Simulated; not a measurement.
# C3H4, a composed functional: a self-consistent calculation at fixed positions

Program: an electronic-structure code (development build), plane waves with its own PAW datasets. The system is an isolated atom, molecule or cluster in a periodic box.

## Input

Lengths are in Å, energies in eV and positions fractional. Keys for the starting density, mixing and convergence are left out.

```yaml
crystal:
  lattice:
    - [10.651584, 0.0, 0.0]
    - [0.0, 9.503404, 0.0]
    - [0.0, 0.0, 9.77662]
  atoms:
    - { symbol: C, position: [0.645983727, 0.420770952, 0.577986377], spin: 2.0 }
    - { symbol: C, position: [0.561535932, 0.426400035, 0.475677372] }
    - { symbol: C, position: [0.434725994, 0.513879748, 0.495871551] }
    - { symbol: H, position: [0.563363181, 0.379613093, 0.38679655] }
    - { symbol: H, position: [0.427881563, 0.53673322, 0.61320345] }
    - { symbol: H, position: [0.448671059, 0.620386907, 0.453875097] }
    - { symbol: H, position: [0.354016273, 0.463568666, 0.459970042] }
kpoints:
  mp_grid: { grid: [1, 1, 1], shift: [0.0, 0.0, 0.0] }
magnetization:
  spin_polarized: true
scf:
  occupations: { method: fermi_dirac }
hamiltonian:
  pseudopotentials: { kind: paw }
  xc: { exchange: { pbe: 0.22, slater: 0.78 }, correlation: vwn5 }
basis:
  ecutwfc: 420
```

## Result

- Free energy: -795.9181 eV per cell, -113.7026 eV per atom (its zero depends on the PAW datasets)
- Energy extrapolated to zero smearing: -795.9181 eV per cell
- Valence electrons: 16
- k-points at the start of the run: 1
- Spin: collinear, with every site's spin moment under 0.01 μB

Electrons near each atom are the smooth valence density's integral over a sphere (radii in Å: C 1.06, H 0.66). The spheres may overlap, only waves up to 11 Å⁻¹ are summed, and the values aren't ionic charges.

| Atom | Electrons |
|---|---|
| C 1 | 3.68 |
| C 2 | 4.62 |
| C 3 | 4.45 |
| H 4 | 0.99 |
| H 5 | 0.77 |
| H 6 | 0.85 |
| H 7 | 0.92 |

Long-wave Fourier components of the smooth valence density, as its integral over the cell times exp(-iG·r), in electrons:

| h k l | d, Å | Re | Im |
|---|---|---|---|
| 1 0 0 | 10.652 | -12.5 | 2.02 |
| 0 0 1 | 9.777 | -14.1 | 0.79 |
| 0 1 0 | 9.503 | -13.7 | -3.19 |
| 1 0 1 | 7.203 | 10.1 | -1.60 |
| 1 0 -1 | 7.203 | 12.2 | -1.40 |
| 1 1 0 | 7.091 | 13.2 | 0.82 |
| 1 -1 0 | 7.091 | 8.25 | -3.57 |
| 0 1 1 | 6.814 | 12.5 | 1.96 |
| 0 1 -1 | 6.814 | 11.9 | 3.41 |
| 1 1 1 | 5.740 | -10.8 | -0.25 |
| 1 1 -1 | 5.740 | -12.6 | -1.51 |
| 1 -1 1 | 5.740 | -6.67 | 2.55 |
| 1 -1 -1 | 5.740 | -8.40 | 3.17 |
| 2 0 0 | 5.326 | 5.26 | -1.71 |

This state isn't known to be the ground state.
